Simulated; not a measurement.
# Li8, PBE: a self-consistent calculation at fixed positions

Program: an electronic-structure code (development build), plane waves with its own PAW datasets. The cell is strained, with displaced atoms. It was generated, and needn't be a real material.

## Input

Lengths are in Å, energies in eV and positions fractional. Keys for the starting density, mixing and convergence are left out.

```yaml
crystal:
  lattice:
    - [-4.404109, -0.003451, -2.9e-05]
    - [-2.19856, 4.441227, 6.679112]
    - [2.205491, 4.498548, -2.262275]
  atoms:
    - { symbol: Li, position: [0.007173, 0.030003, 0.067849] }
    - { symbol: Li, position: [0.444101, 0.558361, 0.517029] }
    - { symbol: Li, position: [0.837451, 0.7365, 0.26849] }
    - { symbol: Li, position: [0.66091, 0.11184, 0.358101] }
    - { symbol: Li, position: [0.262708, 0.244391, 0.696383] }
    - { symbol: Li, position: [0.748218, 0.423114, 0.070146] }
    - { symbol: Li, position: [0.058715, 0.61935, 0.948302] }
    - { symbol: Li, position: [0.333416, 0.850047, 0.645847] }
kpoints:
  mp_grid: { grid: [5, 3, 4], shift: [0.5, 0.5, 0.0] }
magnetization:
  spin_polarized: false
scf:
  occupations: { method: fermi_dirac }
  lower_state_search: "off"
hamiltonian:
  pseudopotentials: { kind: paw }
  xc: pbe
basis:
  ecutwfc: 420
```

## Result

- Free energy: -1636.5355 eV per cell, -204.5669 eV per atom (its zero depends on the PAW datasets)
- Energy extrapolated to zero smearing: -1636.4709 eV per cell
- Valence electrons: 24
- k-points at the start of the run: 31
- Spin: not polarised

Electrons near each atom are the smooth valence density's integral over a sphere (radii in Å: Li 1.40). The spheres may overlap, only waves up to 11 Å⁻¹ are summed, and the values aren't ionic charges.

| Atom | Electrons |
|---|---|
| Li 1 | 2.45 |
| Li 2 | 2.53 |
| Li 3 | 2.55 |
| Li 4 | 2.45 |
| Li 5 | 2.40 |
| Li 6 | 2.48 |
| Li 7 | 2.53 |
| Li 8 | 2.49 |

Long-wave Fourier components of the smooth valence density, as its integral over the cell times exp(-iG·r), in electrons:

| h k l | d, Å | Re | Im |
|---|---|---|---|
| 0 1 0 | 7.963 | -0.74 | 1.52 |
| 0 0 1 | 4.997 | 0.21 | -1.09 |
| 0 1 1 | 4.483 | -0.59 | -1.24 |
| 0 1 -1 | 4.020 | -1.66 | 0.42 |
| 0 2 0 | 3.982 | 0.38 | -3.18 |
| 1 0 -1 | 3.955 | -0.78 | 4.05 |
| 1 1 0 | 3.951 | 1.41 | 0.71 |
| 1 1 -1 | 3.864 | -2.42 | 0.44 |
| 1 0 0 | 3.861 | 0.85 | 0.17 |
| 0 2 1 | 3.315 | 0.35 | -1.25 |
| 1 -1 -1 | 3.290 | 0.19 | -2.56 |
| 1 2 0 | 3.286 | 0.47 | 0.22 |
| 1 -1 0 | 3.137 | 0.38 | -1.74 |
| 1 2 -1 | 3.137 | 1.03 | -3.59 |

This state isn't known to be the ground state.
